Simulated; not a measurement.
# Pt2Si2Tm, r2SCAN: a self-consistent calculation at fixed positions

Program: an electronic-structure code (development build), plane waves with its own PAW datasets. The cell is a crystal's, with a point defect. It was generated, and needn't be a real material.

## Input

Lengths are in Å, energies in eV and positions fractional. Keys for the starting density, mixing and convergence are left out.

```yaml
crystal:
  lattice:
    - [-0.020388, 4.316793, 0.091302]
    - [4.180504, -0.020388, 0.036139]
    - [2.038307, 2.042722, -4.755934]
  atoms:
    - { symbol: Pt, position: [0.698436, 0.228051, 0.512682] }
    - { symbol: Pt, position: [0.178776, 0.714392, 0.504328] }
    - { symbol: Si, position: [0.367482, 0.374736, 0.305467] }
    - { symbol: Si, position: [0.67716, 0.582969, 0.707916] }
    - { symbol: Tm, position: [0.992192, 0.978544, 0.990193] }
kpoints:
  mp_grid: { grid: [5, 5, 4], shift: [0.0, 0.0, 0.0] }
magnetization:
  spin_polarized: false
scf:
  occupations: { method: fermi_dirac, width: 0.1377 }
  lower_state_search: standard
hamiltonian:
  pseudopotentials: { kind: paw }
  xc: r2scan
basis:
  ecutwfc: 500
```

## Result

- Free energy: -39275.6932 eV per cell, -7855.1386 eV per atom (its zero depends on the PAW datasets)
- Energy extrapolated to zero smearing: -39275.4210 eV per cell
- Valence electrons: 67
- k-points at the start of the run: 51
- Spin: not polarised

Electrons near each atom are the smooth valence density's integral over a sphere (radii in Å: Pt 1.40, Si 1.40, Tm 1.40). The spheres may overlap, only waves up to 11 Å⁻¹ are summed, and the values aren't ionic charges.

| Atom | Electrons |
|---|---|
| Pt 1 | 17.62 |
| Pt 2 | 17.69 |
| Si 3 | 4.47 |
| Si 4 | 4.72 |
| Tm 5 | 20.84 |

Long-wave Fourier components of the smooth valence density, as its integral over the cell times exp(-iG·r), in electrons:

| h k l | d, Å | Re | Im |
|---|---|---|---|
| 0 0 1 | 4.816 | -11.4 | 2.83 |
| 1 0 0 | 4.002 | 17.4 | 1.82 |
| 1 0 1 | 3.875 | 13.3 | 1.63 |
| 0 1 0 | 3.859 | 13.6 | 1.79 |
| 0 1 1 | 3.810 | 18.0 | 3.60 |
| 1 -1 0 | 3.017 | -3.76 | -6.53 |
| 1 1 1 | 2.987 | -1.45 | -7.02 |
| 1 0 -1 | 2.630 | 15.2 | -0.62 |
| 1 1 0 | 2.588 | 29.7 | 12.7 |
| 1 -1 -1 | 2.577 | 31.4 | 2.95 |
| 0 1 -1 | 2.568 | 15.6 | 1.30 |
| 1 -1 1 | 2.537 | 32.2 | 2.50 |
| 0 1 2 | 2.525 | 13.0 | 3.54 |
| 1 0 2 | 2.524 | 16.9 | 2.73 |

This state isn't known to be the ground state.
